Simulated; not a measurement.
# BaCeO3, a composed functional: a self-consistent calculation at fixed positions

Program: an electronic-structure code (development build), plane waves with its own PAW datasets. The cell matches entry 1010406 of the Crystallography Open Database, at 0.987 times its volume per atom.

## Input

Lengths are in Å, energies in eV and positions fractional. Keys for the starting density, mixing and convergence are left out.

```yaml
crystal:
  lattice:
    - [4.358589, 0.0, 0.0]
    - [0.0, 4.358589, 0.0]
    - [0.0, 0.0, 4.358589]
  atoms:
    - { symbol: Ba, position: [0.0, 0.0, 0.0], spin: 0.0 }
    - { symbol: Ce, position: [0.5, 0.5, 0.5], spin: 1.0 }
    - { symbol: O, position: [0.5, 0.5, 0.0], spin: 0.0 }
    - { symbol: O, position: [0.0, 0.5, 0.5], spin: 0.0 }
    - { symbol: O, position: [0.5, 0.0, 0.5], spin: 0.0 }
kpoints:
  mp_grid: { grid: [3, 3, 3], shift: [0, 0, 0] }
magnetization:
  spin_polarized: true
scf:
  occupations: { method: fermi_dirac }
hamiltonian:
  pseudopotentials: { kind: paw }
  xc:
    exchange: pbe
    correlation: pbe
    exx: { coeff: 0.217, omega: 0.111 }
basis:
  ecutwfc: 420
```

## Result

The hybrid ran on the mesh above. Its free energy and density were then corrected to a 4×4×4 mesh, by adding the change that a PBE run showed between the two meshes.

- Free energy: -14242.0219 eV per cell, -2848.4044 eV per atom (its zero depends on the PAW datasets)
- Valence electrons: 40
- k-points at the start of the run: 4
- Spin: collinear, with every site's spin moment under 0.01 μB

Electrons near each atom are the smooth valence density's integral over a sphere (radii in Å: Ba 1.40, Ce 1.40, O 0.95). The spheres may overlap, only waves up to 11 Å⁻¹ are summed, and the values aren't ionic charges.

| Atom | Electrons |
|---|---|
| Ba 1 | 7.30 |
| Ce 2 | 9.73 |
| O 3 | 5.73 |
| O 4 | 5.73 |
| O 5 | 5.73 |

Long-wave Fourier components of the smooth valence density, as its integral over the cell times exp(-iG·r), in electrons:

| h k l | d, Å | Re | Im |
|---|---|---|---|
| 0 0 1 | 4.359 | -7.02 | 0.00 |
| 0 1 0 | 4.359 | -7.02 | 0.00 |
| 1 0 0 | 4.359 | -7.02 | 0.00 |
| 0 1 1 | 3.082 | 3.65 | 0.00 |
| 0 1 -1 | 3.082 | 3.65 | 0.00 |
| 1 0 1 | 3.082 | 3.65 | 0.00 |
| 1 0 -1 | 3.082 | 3.65 | 0.00 |
| 1 1 0 | 3.082 | 3.65 | 0.00 |
| 1 -1 0 | 3.082 | 3.65 | 0.00 |
| 1 1 1 | 2.516 | 11.2 | 0.00 |
| 1 1 -1 | 2.516 | 11.2 | 0.00 |
| 1 -1 1 | 2.516 | 11.2 | 0.00 |
| 1 -1 -1 | 2.516 | 11.2 | 0.00 |
| 0 0 2 | 2.179 | 13.7 | 0.00 |

This state isn't known to be the ground state. An open f shell has many self-consistent states, and a run often ends in a higher one.
